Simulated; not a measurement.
# Cu2CaS2, r2SCANh: a self-consistent calculation at fixed positions

Program: an electronic-structure code (development build), plane waves with its own PAW datasets. The cell is strained, with displaced atoms. It was generated, and needn't be a real material.

## Input

Lengths are in Å, energies in eV and positions fractional. Keys for the starting density, mixing and convergence are left out.

```yaml
crystal:
  lattice:
    - [1.996352, 3.343643, -0.031714]
    - [-1.951762, 3.317899, -0.021999]
    - [-0.016084, -0.051342, 6.225619]
  atoms:
    - { symbol: Cu, position: [0.301991, 0.339501, 0.3324] }
    - { symbol: Cu, position: [0.68173, 0.611708, 0.604514] }
    - { symbol: Ca, position: [0.959485, 0.009927, 0.956947] }
    - { symbol: S, position: [0.371318, 0.293878, 0.76598] }
    - { symbol: S, position: [0.60695, 0.723985, 0.229751] }
kpoints:
  mp_grid: { grid: [3, 3, 2], shift: [0, 0, 0] }
magnetization:
  spin_polarized: false
scf:
  occupations: { method: fermi_dirac, width: 0.0188 }
hamiltonian:
  pseudopotentials: { kind: paw }
  xc: r2scanh
basis:
  ecutwfc: 500
```

## Result

The hybrid ran on the mesh above. Its free energy and density were then corrected to a 5×5×3 mesh, by adding the change that an r2SCAN run showed between the two meshes.

- Free energy: -16898.3918 eV per cell, -3379.6784 eV per atom (its zero depends on the PAW datasets)
- Valence electrons: 60
- k-points at the start of the run: 10
- Spin: not polarised

Electrons near each atom are the smooth valence density's integral over a sphere (radii in Å: Cu 1.40, Ca 1.40, S 1.32). The spheres may overlap, only waves up to 11 Å⁻¹ are summed, and the values aren't ionic charges.

| Atom | Electrons |
|---|---|
| Cu 1 | 18.67 |
| Cu 2 | 18.56 |
| Ca 3 | 8.78 |
| S 4 | 5.61 |
| S 5 | 5.60 |

Long-wave Fourier components of the smooth valence density, as its integral over the cell times exp(-iG·r), in electrons:

| h k l | d, Å | Re | Im |
|---|---|---|---|
| 0 0 1 | 6.225 | -13.5 | -2.33 |
| 1 0 0 | 3.416 | -10.1 | 0.65 |
| 0 1 0 | 3.377 | -15.1 | -3.42 |
| 1 1 0 | 3.330 | -10.8 | -1.68 |
| 0 0 2 | 3.112 | -4.33 | 1.29 |
| 1 0 -1 | 3.011 | 28.9 | -4.36 |
| 1 0 1 | 2.979 | -5.14 | -0.30 |
| 0 1 -1 | 2.973 | 29.1 | -2.76 |
| 0 1 1 | 2.963 | 6.57 | -0.47 |
| 1 1 -1 | 2.957 | -1.03 | -0.48 |
| 1 1 1 | 2.917 | 26.0 | 13.4 |
| 1 0 -2 | 2.315 | -15.0 | 6.34 |
| 0 1 -2 | 2.293 | -12.7 | 1.56 |
| 1 1 -2 | 2.293 | 29.4 | -6.09 |

This state isn't known to be the ground state.
